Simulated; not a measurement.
# SiCdN3C6, PBE: a self-consistent calculation at fixed positions

Program: an electronic-structure code (development build), plane waves with its own PAW datasets. The cell is disordered. It was generated, and needn't be a real material.

## Input

Lengths are in Å, energies in eV and positions fractional. Keys for the starting density, mixing and convergence are left out.

```yaml
crystal:
  lattice:
    - [4.213141, -0.557142, 1.436619]
    - [0.115041, 5.500244, 0.179991]
    - [-1.790132, -0.895985, 4.869405]
  atoms:
    - { symbol: Si, position: [0.487333, 0.452755, 0.932108] }
    - { symbol: Cd, position: [0.738194, 0.940049, 0.377668] }
    - { symbol: "N", position: [0.280243, 0.096283, 0.632869] }
    - { symbol: "N", position: [0.195155, 0.23769, 0.28861] }
    - { symbol: "N", position: [0.817027, 0.783664, 0.815785] }
    - { symbol: C, position: [0.911898, 0.500306, 0.215618] }
    - { symbol: C, position: [0.19966, 0.78661, 0.088228] }
    - { symbol: C, position: [0.227796, 0.704283, 0.486075] }
    - { symbol: C, position: [0.584512, 0.400842, 0.482628] }
    - { symbol: C, position: [0.993572, 0.447105, 0.696894] }
    - { symbol: C, position: [0.847287, 0.1588, 0.965617] }
kpoints:
  mp_grid: { grid: [4, 4, 4], shift: [0.0, 0.5, 0.0] }
magnetization:
  spin_polarized: false
scf:
  occupations: { method: fermi_dirac, width: 0.1433 }
  lower_state_search: "off"
hamiltonian:
  pseudopotentials: { kind: paw }
  xc: pbe
basis:
  ecutwfc: 420
```

## Result

- Free energy: -11511.1451 eV per cell, -1046.4677 eV per atom (its zero depends on the PAW datasets)
- Energy extrapolated to zero smearing: -11510.9561 eV per cell
- Valence electrons: 63
- k-points at the start of the run: 32
- Spin: not polarised

Electrons near each atom are the smooth valence density's integral over a sphere (radii in Å: Si 1.40, Cd 1.40, N 1.02, C 1.06). The spheres may overlap, only waves up to 11 Å⁻¹ are summed, and the values aren't ionic charges.

| Atom | Electrons |
|---|---|
| Si 1 | 2.89 |
| Cd 2 | 18.53 |
| N 3 | 4.29 |
| N 4 | 4.30 |
| N 5 | 4.34 |
| C 6 | 3.25 |
| C 7 | 3.10 |
| C 8 | 3.11 |
| C 9 | 3.17 |
| C 10 | 3.12 |
| C 11 | 3.10 |

Long-wave Fourier components of the smooth valence density, as its integral over the cell times exp(-iG·r), in electrons:

| h k l | d, Å | Re | Im |
|---|---|---|---|
| 0 1 0 | 5.420 | 11.1 | 3.69 |
| 0 0 1 | 5.207 | -13.1 | -9.62 |
| 1 0 0 | 4.466 | 4.98 | 11.8 |
| 0 1 -1 | 4.067 | -10.0 | 6.08 |
| 1 -1 0 | 3.620 | 5.16 | 9.16 |
| 0 1 1 | 3.505 | -6.67 | -8.11 |
| 1 0 -1 | 3.417 | -2.09 | -4.86 |
| 1 0 1 | 3.363 | 9.64 | -4.34 |
| 1 1 0 | 3.296 | -8.47 | 10.5 |
| 1 -1 1 | 3.099 | 6.57 | -6.58 |
| 1 1 -1 | 2.922 | -0.53 | -8.62 |
| 1 -1 -1 | 2.860 | -12.6 | -4.75 |
| 0 2 0 | 2.710 | 5.04 | 7.92 |
| 1 1 1 | 2.665 | 11.7 | -4.50 |

This state isn't known to be the ground state.
